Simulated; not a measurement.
# Tb2S2CeH2, r2SCAN: a self-consistent calculation at fixed positions

Program: an electronic-structure code (development build), plane waves with its own PAW datasets. The cell is a stack of two films. It was generated, and needn't be a real material.

## Input

Lengths are in Å, energies in eV and positions fractional. Keys for the starting density, mixing and convergence are left out.

```yaml
crystal:
  lattice:
    - [3.835366, 0.01729, 0.008064]
    - [1.90271, -3.276438, 0.001436]
    - [0.020836, 0.007746, 9.92165]
  atoms:
    - { symbol: Tb, position: [0.124783, 0.801784, 0.227443] }
    - { symbol: Tb, position: [0.433735, 0.184725, 0.539557] }
    - { symbol: S, position: [0.432008, 0.190626, 0.090595] }
    - { symbol: S, position: [0.784969, 0.502525, 0.383471] }
    - { symbol: Ce, position: [0.859164, 0.418029, 0.782179] }
    - { symbol: H, position: [0.202602, 0.754117, 0.862577] }
    - { symbol: H, position: [0.522761, 0.103909, 0.718736] }
kpoints:
  mp_grid: { grid: [5, 6, 2], shift: [0.5, 0.0, 0.5] }
magnetization:
  spin_polarized: false
scf:
  occupations: { method: gaussian, width: 0.2082 }
  lower_state_search: standard
hamiltonian:
  pseudopotentials: { kind: paw }
  xc: r2scan
basis:
  ecutwfc: 500
```

## Result

- Free energy: -28343.7329 eV per cell, -4049.1047 eV per atom (its zero depends on the PAW datasets)
- Energy extrapolated to zero smearing: -28343.6015 eV per cell
- Valence electrons: 64
- k-points at the start of the run: 30
- Spin: not polarised

Electrons near each atom are the smooth valence density's integral over a sphere (radii in Å: Tb 1.40, S 1.32, Ce 1.40, H 0.66). The spheres may overlap, only waves up to 11 Å⁻¹ are summed, and the values aren't ionic charges.

| Atom | Electrons |
|---|---|
| Tb 1 | 17.05 |
| Tb 2 | 17.09 |
| S 3 | 5.51 |
| S 4 | 5.64 |
| Ce 5 | 9.32 |
| H 6 | 0.67 |
| H 7 | 0.79 |

Long-wave Fourier components of the smooth valence density, as its integral over the cell times exp(-iG·r), in electrons:

| h k l | d, Å | Re | Im |
|---|---|---|---|
| 0 0 1 | 9.922 | -11.7 | -7.77 |
| 0 0 2 | 4.961 | -7.34 | -7.72 |
| 1 0 0 | 3.325 | -1.95 | -8.83 |
| 0 0 3 | 3.307 | -16.0 | 9.48 |
| 1 1 0 | 3.299 | -1.56 | 8.81 |
| 0 1 0 | 3.285 | 3.10 | -4.59 |
| 1 0 1 | 3.157 | 0.91 | -6.99 |
| 1 0 -1 | 3.149 | 19.2 | 8.27 |
| 1 1 1 | 3.133 | 15.7 | -16.2 |
| 1 1 -1 | 3.128 | 2.78 | 7.59 |
| 0 1 -1 | 3.120 | -16.6 | 14.7 |
| 0 1 1 | 3.117 | 12.5 | 5.36 |
| 1 0 2 | 2.768 | -26.5 | 7.11 |
| 1 0 -2 | 2.756 | -10.8 | -5.79 |

This state isn't known to be the ground state.
